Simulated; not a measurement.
# Ge3LaCo, PBE: a self-consistent calculation at fixed positions

Program: an electronic-structure code (development build), plane waves with its own PAW datasets. The cell is disordered. It was generated, and needn't be a real material.

## Input

Lengths are in Å, energies in eV and positions fractional. Keys for the starting density, mixing and convergence are left out.

```yaml
crystal:
  lattice:
    - [4.138401, 0.24926, 0.482855]
    - [0.226039, 4.892319, -0.255979]
    - [0.623243, -0.149994, 4.776295]
  atoms:
    - { symbol: Ge, position: [0.494166, 0.780008, 0.56663] }
    - { symbol: La, position: [0.067025, 0.352189, 0.453804] }
    - { symbol: Ge, position: [0.912312, 0.031256, 0.969133] }
    - { symbol: Ge, position: [0.458679, 0.321827, 0.87498] }
    - { symbol: Co, position: [0.404784, 0.805686, 0.087479] }
kpoints:
  mp_grid: { grid: [5, 4, 4], shift: [0.0, 0.0, 0.5] }
magnetization:
  spin_polarized: false
scf:
  occupations: { method: fermi_dirac }
  lower_state_search: "off"
hamiltonian:
  pseudopotentials: { kind: paw }
  xc: pbe
basis:
  ecutwfc: 420
```

## Result

- Free energy: -24261.3257 eV per cell, -4852.2651 eV per atom (its zero depends on the PAW datasets)
- Energy extrapolated to zero smearing: -24261.2589 eV per cell
- Valence electrons: 70
- k-points at the start of the run: 40
- Spin: not polarised

Electrons near each atom are the smooth valence density's integral over a sphere (radii in Å: Ge 1.40, La 1.40, Co 1.39). The spheres may overlap, only waves up to 11 Å⁻¹ are summed, and the values aren't ionic charges.

| Atom | Electrons |
|---|---|
| Ge 1 | 13.01 |
| La 2 | 8.42 |
| Ge 3 | 13.13 |
| Ge 4 | 13.23 |
| Co 5 | 16.79 |

Long-wave Fourier components of the smooth valence density, as the integral over the cell of the density times exp(-iG·r), in electrons:

| h k l | d, Å | Re | Im |
|---|---|---|---|
| 0 1 0 | 4.853 | 9.53 | 6.99 |
| 0 0 1 | 4.652 | 15.1 | 5.54 |
| 1 0 0 | 4.021 | -18.7 | -7.96 |
| 0 1 -1 | 3.548 | 3.58 | -1.25 |
| 1 0 1 | 3.508 | -6.47 | -5.88 |
| 1 1 0 | 3.300 | 9.15 | -11.6 |
| 0 1 1 | 3.196 | 19.4 | -5.44 |
| 1 -1 0 | 2.926 | 0.20 | 19.5 |
| 1 1 1 | 2.881 | 6.76 | 11.6 |
| 1 -1 1 | 2.807 | 9.95 | 5.86 |
| 1 0 -1 | 2.723 | 1.50 | 3.02 |
| 1 1 -1 | 2.535 | 24.4 | 7.22 |
| 0 2 0 | 2.427 | -14.5 | 16.1 |
| 0 0 2 | 2.326 | 19.9 | -3.21 |

This state isn't known to be the ground state. Spin polarisation was switched off, and a magnetic state may lie much lower.
